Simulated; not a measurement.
# Pt4Hg2Se6, PBE: a self-consistent calculation at fixed positions

Program: an electronic-structure code (development build), plane waves with its own PAW datasets. The cell matches entry 9016399 of the Crystallography Open Database, at 1.046 times its volume per atom.

## Input

Lengths are in Å, energies in eV and positions fractional. Keys for the starting density, mixing and convergence are left out.

```yaml
crystal:
  lattice:
    - [7.459327, 0.0, 0.0]
    - [0.0, 7.459327, 0.0]
    - [0.0, 0.0, 5.37595]
  atoms:
    - { symbol: Pt, position: [0.0, 0.0, 0.0] }
    - { symbol: Pt, position: [0.5, 0.0, 0.0] }
    - { symbol: Pt, position: [0.0, 0.5, 0.0] }
    - { symbol: Pt, position: [0.5, 0.5, 0.0] }
    - { symbol: Hg, position: [0.33333, 0.66667, 0.3507] }
    - { symbol: Hg, position: [0.66667, 0.33333, 0.6493] }
    - { symbol: Se, position: [0.8196, 0.1804, 0.2492] }
    - { symbol: Se, position: [0.8196, 0.6392, 0.2492] }
    - { symbol: Se, position: [0.3608, 0.1804, 0.2492] }
    - { symbol: Se, position: [0.1804, 0.8196, 0.7508] }
    - { symbol: Se, position: [0.6392, 0.8196, 0.7508] }
    - { symbol: Se, position: [0.1804, 0.3608, 0.7508] }
kpoints:
  mp_grid: { grid: [3, 3, 4], shift: [0.0, 0.0, 0.5] }
magnetization:
  spin_polarized: false
scf:
  occupations: { method: fermi_dirac }
  lower_state_search: "off"
hamiltonian:
  pseudopotentials: { kind: paw }
  xc: pbe
basis:
  ecutwfc: 420
```

## Result

- Free energy: -110527.8188 eV per cell, -9210.6516 eV per atom (its zero depends on the PAW datasets)
- Energy extrapolated to zero smearing: -110527.6618 eV per cell
- Valence electrons: 208
- k-points at the start of the run: 12
- Spin: not polarised

Electrons near each atom are the smooth valence density's integral over a sphere (radii in Å: Pt 1.40, Hg 1.40, Se 1.40). The spheres may overlap, only waves up to 11 Å⁻¹ are summed, and the values aren't ionic charges.

| Atom | Electrons |
|---|---|
| Pt 1 | 16.89 |
| Pt 2 | 17.30 |
| Pt 3 | 17.30 |
| Pt 4 | 16.77 |
| Hg 5 | 18.53 |
| Hg 6 | 18.53 |
| Se 7 | 14.93 |
| Se 8 | 15.12 |
| Se 9 | 15.12 |
| Se 10 | 14.93 |
| Se 11 | 15.12 |
| Se 12 | 15.12 |

Long-wave Fourier components of the smooth valence density, as the integral over the cell of the density times exp(-iG·r), in electrons:

| h k l | d, Å | Re | Im |
|---|---|---|---|
| 0 1 0 | 7.459 | -12.2 | 0.00 |
| 1 0 0 | 7.459 | -12.2 | 0.00 |
| 0 0 1 | 5.376 | 41.1 | 0.00 |
| 1 1 0 | 5.274 | 7.95 | 0.00 |
| 1 -1 0 | 5.274 | -11.1 | 0.00 |
| 0 1 1 | 4.361 | 4.06 | 0.00 |
| 0 1 -1 | 4.361 | 14.5 | 0.00 |
| 1 0 1 | 4.361 | 14.5 | 0.00 |
| 1 0 -1 | 4.361 | 4.06 | 0.00 |
| 1 1 1 | 3.765 | -17.3 | 0.00 |
| 1 1 -1 | 3.765 | -17.3 | 0.00 |
| 1 -1 1 | 3.765 | 3.37 | 0.00 |
| 1 -1 -1 | 3.765 | 13.6 | 0.00 |
| 0 2 0 | 3.730 | 1.13 | 0.00 |

This state isn't known to be the ground state.
